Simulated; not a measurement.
# H4Br4Tb2Ca4, r2SCAN +U: a self-consistent calculation at fixed positions

Program: an electronic-structure code (development build), plane waves with its own PAW datasets. The cell is a stack of two films. It was generated, and needn't be a real material.

## Input

Lengths are in Å, energies in eV and positions fractional. Keys for the starting density, mixing and convergence are left out.

```yaml
crystal:
  lattice:
    - [5.188787, 0.012273, 0.015609]
    - [0.010461, 4.426373, 0.011266]
    - [0.049523, 0.041937, 16.450301]
  atoms:
    - { symbol: H, position: [0.73761, 0.251167, 0.106625] }
    - { symbol: H, position: [0.755926, 0.364609, 0.361906] }
    - { symbol: H, position: [0.220222, 0.102012, 0.1501] }
    - { symbol: H, position: [0.224301, 0.173699, 0.40244] }
    - { symbol: Br, position: [0.94108, 0.392023, 0.060284] }
    - { symbol: Br, position: [0.909239, 0.476867, 0.31944] }
    - { symbol: Br, position: [0.403327, 0.916253, 0.200704] }
    - { symbol: Br, position: [0.385834, 0.052853, 0.438267] }
    - { symbol: Tb, position: [0.63173, 0.234133, 0.613539] }
    - { symbol: Ca, position: [0.130798, 0.696445, 0.58834] }
    - { symbol: Ca, position: [0.141178, 0.744204, 0.922009] }
    - { symbol: Ca, position: [0.136583, 0.272833, 0.738252] }
    - { symbol: Ca, position: [0.617288, 0.719225, 0.750413] }
    - { symbol: Tb, position: [0.64334, 0.216861, 0.889849] }
kpoints:
  mp_grid: { grid: [4, 4, 2], shift: [0.5, 0.0, 0.0] }
magnetization:
  spin_polarized: false
scf:
  occupations: { method: fermi_dirac }
hamiltonian:
  pseudopotentials: { kind: paw }
  xc: r2scan
  hubbard:
    projectors: all-electron-ortho-atomic
    sites: [{ species: Tb, l: f, u_eff: 2.29 }]
total_charge: 2
basis:
  ecutwfc: 500
```

## Result

- Free energy: -38430.2086 eV per cell, -2745.0149 eV per atom (its zero depends on the PAW datasets)
- Energy extrapolated to zero smearing: -38429.9967 eV per cell
- Valence electrons: 108
- k-points at the start of the run: 16
- Spin: not polarised

Electrons near each atom are the smooth valence density's integral over a sphere (radii in Å: H 0.66, Br 1.40, Tb 1.40, Ca 1.40). The spheres may overlap, only waves up to 11 Å⁻¹ are summed, and the values aren't ionic charges.

| Atom | Electrons |
|---|---|
| H 1 | 0.64 |
| H 2 | 1.00 |
| H 3 | 0.63 |
| H 4 | 1.00 |
| Br 5 | 6.19 |
| Br 6 | 6.42 |
| Br 7 | 6.07 |
| Br 8 | 6.44 |
| Tb 9 | 16.75 |
| Ca 10 | 8.42 |
| Ca 11 | 8.37 |
| Ca 12 | 8.50 |
| Ca 13 | 8.56 |
| Tb 14 | 16.70 |

Eigenvalues of the Hubbard occupation matrices (for one spin):

- Tb 9 4f: 0.03 0.06 0.10 1.00 1.00 1.00 1.00
- Tb 14 4f: 0.04 0.07 0.08 1.00 1.00 1.00 1.00

Long-wave Fourier components of the smooth valence density, as its integral over the cell times exp(-iG·r), in electrons:

| h k l | d, Å | Re | Im |
|---|---|---|---|
| 0 0 1 | 16.450 | -1.01 | 32.7 |
| 0 0 2 | 8.225 | -3.80 | -0.72 |
| 0 0 3 | 5.483 | 5.00 | 20.0 |
| 1 0 0 | 5.189 | -9.33 | 9.51 |
| 1 0 1 | 4.957 | -4.87 | -5.14 |
| 1 0 -1 | 4.940 | 14.0 | 12.6 |
| 0 1 0 | 4.426 | 0.02 | -19.8 |
| 1 0 2 | 4.400 | 1.74 | -2.20 |
| 1 0 -2 | 4.377 | 5.32 | -1.22 |
| 0 1 1 | 4.280 | 9.14 | -0.28 |
| 0 1 -1 | 4.269 | -10.6 | 2.13 |
| 0 0 4 | 4.112 | -21.9 | 4.23 |
| 0 1 2 | 3.906 | 1.72 | 0.27 |
| 0 1 -2 | 3.889 | 2.27 | -4.34 |

This state isn't known to be the ground state.
